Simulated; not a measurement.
# Fe2O2Cl2, a composed functional: a self-consistent calculation at fixed positions

Program: an electronic-structure code (development build), plane waves with its own PAW datasets. The cell matches entry 9009191 of the Crystallography Open Database, at 1.006 times its volume per atom.

## Input

Lengths are in Å, energies in eV and positions fractional. Keys for the starting density, mixing and convergence are left out.

```yaml
crystal:
  lattice:
    - [3.75732044, 0.0, 0.0]
    - [0.0, 3.30644199, 0.0]
    - [0.0, 0.0, 7.6649337]
  atoms:
    - { symbol: Fe, position: [0.0, 0.5, 0.097], spin: 4.0 }
    - { symbol: Fe, position: [0.5, 0.0, 0.903], spin: 4.0 }
    - { symbol: O, position: [0.0, 0.0, 0.917] }
    - { symbol: O, position: [0.5, 0.5, 0.083] }
    - { symbol: Cl, position: [0.0, 0.0, 0.305] }
    - { symbol: Cl, position: [0.5, 0.5, 0.695] }
kpoints:
  mp_grid: { grid: [5, 5, 3], shift: [0, 0, 0] }
magnetization:
  spin_polarized: true
scf:
  occupations: { method: fermi_dirac }
hamiltonian:
  pseudopotentials: { kind: paw }
  xc:
    exchange: pbe
    correlation: pbe
    exx: { coeff: 0.321, omega: 0.244 }
basis:
  ecutwfc: 420
```

## Result

- Free energy: -12255.7197 eV per cell, -2042.6199 eV per atom (its zero depends on the PAW datasets)
- Energy extrapolated to zero smearing: -12255.7197 eV per cell
- Valence electrons: 58
- k-points at the start of the run: 18
- Spin: collinear
- Total spin moment of the cell: about 10.0 μB

Electrons near each atom are the smooth valence density's integral over a sphere (radii in Å: Fe 1.40, O 0.95, Cl 1.28). The spheres may overlap, only waves up to 11 Å⁻¹ are summed, and the values aren't ionic charges. The spin moments are the program's own, from other spheres that don't overlap.

| Atom | Electrons | Spin moment, μB |
|---|---|---|
| Fe 1 | 15.90 | 3.93 |
| Fe 2 | 15.90 | 3.93 |
| O 3 | 5.83 | 0.41 |
| O 4 | 5.83 | 0.41 |
| Cl 5 | 6.33 | 0.21 |
| Cl 6 | 6.33 | 0.21 |

Long-wave Fourier components of the smooth valence density, as its integral over the cell times exp(-iG·r), in electrons:

| h k l | d, Å | Re | Im |
|---|---|---|---|
| 0 0 1 | 7.665 | 30.0 | 0.00 |
| 0 0 2 | 3.833 | 6.49 | 0.00 |
| 1 0 1 | 3.374 | 0.00 | -16.3 |
| 1 0 -1 | 3.374 | 0.00 | 16.3 |
| 0 1 1 | 3.036 | 0.00 | 10.5 |
| 0 1 -1 | 3.036 | 0.00 | -10.5 |
| 1 0 2 | 2.683 | 0.00 | -8.79 |
| 1 0 -2 | 2.683 | 0.00 | 8.79 |
| 0 0 3 | 2.555 | -0.57 | 0.00 |
| 0 1 2 | 2.503 | 0.00 | 28.7 |
| 0 1 -2 | 2.503 | 0.00 | -28.7 |
| 1 1 0 | 2.482 | -6.87 | 0.00 |
| 1 -1 0 | 2.482 | -6.87 | 0.00 |
| 1 1 1 | 2.361 | -10.7 | 0.00 |

This state isn't known to be the ground state.
